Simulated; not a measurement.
# Sr2Fe2O4, PBE +U: a self-consistent calculation at fixed positions

Program: an electronic-structure code (development build), plane waves with its own PAW datasets. The cell matches entry 4124111 of the Crystallography Open Database, at 1.040 times its volume per atom.

## Input

Lengths are in Å, energies in eV and positions fractional. Keys for the starting density, mixing and convergence are left out.

```yaml
crystal:
  lattice:
    - [4.04386436, 0.0, 0.0]
    - [0.0, 4.04386436, 0.0]
    - [0.0, 0.0, 7.04155042]
  atoms:
    - { symbol: Sr, position: [0.5, 0.5, 0.25] }
    - { symbol: Sr, position: [0.5, 0.5, 0.75] }
    - { symbol: Fe, position: [0.0, 0.0, 0.0], spin: 4.0 }
    - { symbol: Fe, position: [0.0, 0.0, 0.5], spin: -4.0 }
    - { symbol: O, position: [0.5, 0.0, 0.0] }
    - { symbol: O, position: [0.5, 0.0, 0.5] }
    - { symbol: O, position: [0.0, 0.5, 0.0] }
    - { symbol: O, position: [0.0, 0.5, 0.5] }
kpoints:
  mp_grid: { grid: [5, 5, 3], shift: [0.0, 0.0, 0.0] }
magnetization:
  spin_polarized: true
scf:
  occupations: { method: fermi_dirac }
hamiltonian:
  pseudopotentials: { kind: paw }
  xc: pbe
  hubbard:
    projectors: all-electron-ortho-atomic
    sites: [{ species: Fe, l: d, u_eff: 4.36 }]
basis:
  ecutwfc: 420
```

## Result

- Free energy: -18321.4428 eV per cell, -2290.1803 eV per atom (its zero depends on the PAW datasets)
- Energy extrapolated to zero smearing: -18321.4317 eV per cell
- Valence electrons: 76
- k-points at the start of the run: 12
- Spin: collinear
- Total spin moment of the cell: about 0.0 μB

Electrons near each atom are the smooth valence density's integral over a sphere (radii in Å: Sr 1.40, Fe 1.40, O 0.95). The spheres may overlap, only waves up to 11 Å⁻¹ are summed, and the values aren't ionic charges. The spin moments are the program's own, from other spheres that don't overlap.

| Atom | Electrons | Spin moment, μB |
|---|---|---|
| Sr 1 | 8.10 | 0.00 |
| Sr 2 | 8.10 | 0.00 |
| Fe 3 | 15.56 | 3.36 |
| Fe 4 | 15.56 | -3.36 |
| O 5 | 5.68 | 0.12 |
| O 6 | 5.68 | -0.12 |
| O 7 | 5.68 | 0.12 |
| O 8 | 5.68 | -0.12 |

Long-wave Fourier components of the smooth valence density, as its integral over the cell times exp(-iG·r), in electrons:

| h k l | d, Å | Re | Im |
|---|---|---|---|
| 0 1 0 | 4.044 | 13.3 | 0.00 |
| 1 0 0 | 4.044 | 13.3 | 0.00 |
| 0 0 2 | 3.521 | 33.2 | 0.00 |
| 1 1 0 | 2.859 | 13.2 | 0.00 |
| 1 -1 0 | 2.859 | 13.2 | 0.00 |
| 0 1 2 | 2.655 | 28.8 | 0.00 |
| 0 1 -2 | 2.655 | 28.8 | 0.00 |
| 1 0 2 | 2.655 | 28.8 | 0.00 |
| 1 0 -2 | 2.655 | 28.8 | 0.00 |
| 1 1 2 | 2.220 | -1.27 | 0.00 |
| 1 1 -2 | 2.220 | -1.27 | 0.00 |
| 1 -1 2 | 2.220 | -1.27 | 0.00 |
| 1 -1 -2 | 2.220 | -1.27 | 0.00 |
| 0 2 0 | 2.022 | 34.3 | 0.00 |

This state isn't known to be the ground state.
